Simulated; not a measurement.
# CsZn4As3, a composed functional: a self-consistent calculation at fixed positions

Program: an electronic-structure code (development build), plane waves with its own PAW datasets. The cell is a known structure type with other elements put in, then strained and with its atoms displaced. It was generated, and needn't be a real material.

## Input

Lengths are in Å, energies in eV and positions fractional. Keys for the starting density, mixing and convergence are left out.

```yaml
crystal:
  lattice:
    - [2.145875, 3.716943, -0.0241]
    - [-2.156998, 3.723365, -0.008745]
    - [-0.036631, -2.52992, 11.308829]
  atoms:
    - { symbol: Cs, position: [0.471668, 0.474381, 0.505771] }
    - { symbol: Zn, position: [0.092847, 0.068652, 0.272124] }
    - { symbol: Zn, position: [0.913984, 0.926082, 0.715851] }
    - { symbol: Zn, position: [0.265124, 0.331633, 0.89515] }
    - { symbol: Zn, position: [0.706883, 0.691191, 0.100668] }
    - { symbol: As, position: [0.239094, 0.236044, 0.680917] }
    - { symbol: As, position: [0.758851, 0.77901, 0.336941] }
    - { symbol: As, position: [0.992104, 0.98115, 0.980198] }
kpoints:
  mp_grid: { grid: [4, 3, 1], shift: [0, 0, 0] }
magnetization:
  spin_polarized: false
scf:
  occupations: { method: fermi_dirac }
hamiltonian:
  pseudopotentials: { kind: paw }
  xc:
    exchange: pbe
    correlation: pbe
    exx: { coeff: 0.334, omega: 0.235 }
basis:
  ecutwfc: 420
```

## Result

The hybrid ran on the mesh above. Its free energy and density were then corrected to a 5×5×2 mesh, by adding the change that a PBE run showed between the two meshes.

- Free energy: -33527.2225 eV per cell, -4190.9028 eV per atom (its zero depends on the PAW datasets)
- Valence electrons: 102
- k-points at the start of the run: 7
- Spin: not polarised

Electrons near each atom are the smooth valence density's integral over a sphere (radii in Å: Cs 1.40, Zn 1.40, As 1.40). The spheres may overlap, only waves up to 11 Å⁻¹ are summed, and the values aren't ionic charges.

| Atom | Electrons |
|---|---|
| Cs 1 | 6.82 |
| Zn 2 | 11.12 |
| Zn 3 | 11.22 |
| Zn 4 | 11.16 |
| Zn 5 | 10.90 |
| As 6 | 14.31 |
| As 7 | 14.15 |
| As 8 | 14.03 |

Long-wave Fourier components of the smooth valence density, as its integral over the cell times exp(-iG·r), in electrons:

| h k l | d, Å | Re | Im |
|---|---|---|---|
| 0 0 1 | 11.297 | 6.99 | 2.95 |
| 0 0 2 | 5.649 | -9.55 | 3.13 |
| 0 0 3 | 3.766 | 31.8 | 1.67 |
| 0 1 0 | 3.708 | 19.0 | 1.32 |
| 1 1 -1 | 3.701 | 22.3 | -1.50 |
| 1 0 0 | 3.693 | 20.9 | -0.87 |
| 1 0 -1 | 3.641 | -11.9 | -2.69 |
| 0 1 -1 | 3.641 | -17.2 | 1.86 |
| 1 1 0 | 3.627 | -12.3 | 3.87 |
| 1 1 -2 | 3.417 | 21.7 | 2.81 |
| 0 1 1 | 3.416 | 25.2 | 0.51 |
| 1 0 1 | 3.393 | 28.9 | 2.11 |
| 1 0 -2 | 3.276 | -10.7 | -0.38 |
| 0 1 -2 | 3.265 | -11.7 | 1.62 |

This state isn't known to be the ground state.
